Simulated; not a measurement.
# H, a composed functional: a self-consistent calculation at fixed positions

Program: an electronic-structure code (development build), plane waves with its own PAW datasets. The system is an isolated atom, molecule or cluster in a periodic box.

## Input

Lengths are in Å, energies in eV and positions fractional. Keys for the starting density, mixing and convergence are left out.

```yaml
crystal:
  lattice:
    - [8.651635, 0.0, 0.0]
    - [0.0, 10.91032, 0.0]
    - [0.0, 0.0, 8.912511]
  atoms:
    - { symbol: H, position: [0.575108, 0.935856, 0.128462] }
kpoints:
  mp_grid: { grid: [1, 1, 1], shift: [0.0, 0.0, 0.0] }
magnetization:
  spin_polarized: false
scf:
  occupations: { method: fermi_dirac, width: 0.0837 }
  lower_state_search: "off"
hamiltonian:
  pseudopotentials: { kind: paw }
  xc: { exchange: { rpw86: 0.76, rpbe: 0.24 }, correlation: lyp }
basis:
  ecutwfc: 420
```

## Result

- Free energy: -12.8143 eV per cell, -12.8143 eV per atom (its zero depends on the PAW datasets)
- Energy extrapolated to zero smearing: -12.7563 eV per cell
- Valence electrons: 1
- k-points at the start of the run: 1
- Spin: not polarised

Electrons near each atom are the smooth valence density's integral over a sphere (radii in Å: H 0.66). The spheres may overlap, only waves up to 11 Å⁻¹ are summed, and the values aren't ionic charges.

| Atom | Electrons |
|---|---|
| H 1 | 0.42 |

Long-wave Fourier components of the smooth valence density, as its integral over the cell times exp(-iG·r), in electrons:

| h k l | d, Å | Re | Im |
|---|---|---|---|
| 0 1 0 | 10.910 | 0.87 | 0.37 |
| 0 0 1 | 8.912 | 0.64 | -0.66 |
| 1 0 0 | 8.652 | -0.81 | 0.42 |
| 0 1 1 | 6.902 | 0.80 | -0.34 |
| 0 1 -1 | 6.902 | 0.31 | 0.82 |
| 1 1 0 | 6.779 | -0.87 | 0.06 |
| 1 -1 0 | 6.779 | -0.56 | 0.67 |
| 1 0 1 | 6.208 | -0.24 | 0.81 |
| 1 0 -1 | 6.208 | -0.80 | -0.28 |
| 0 2 0 | 5.455 | 0.56 | 0.58 |
| 1 1 1 | 5.396 | -0.52 | 0.62 |
| 1 1 -1 | 5.396 | -0.59 | -0.54 |
| 1 -1 1 | 5.396 | 0.09 | 0.80 |
| 1 -1 -1 | 5.396 | -0.80 | 0.05 |

This state isn't known to be the ground state.
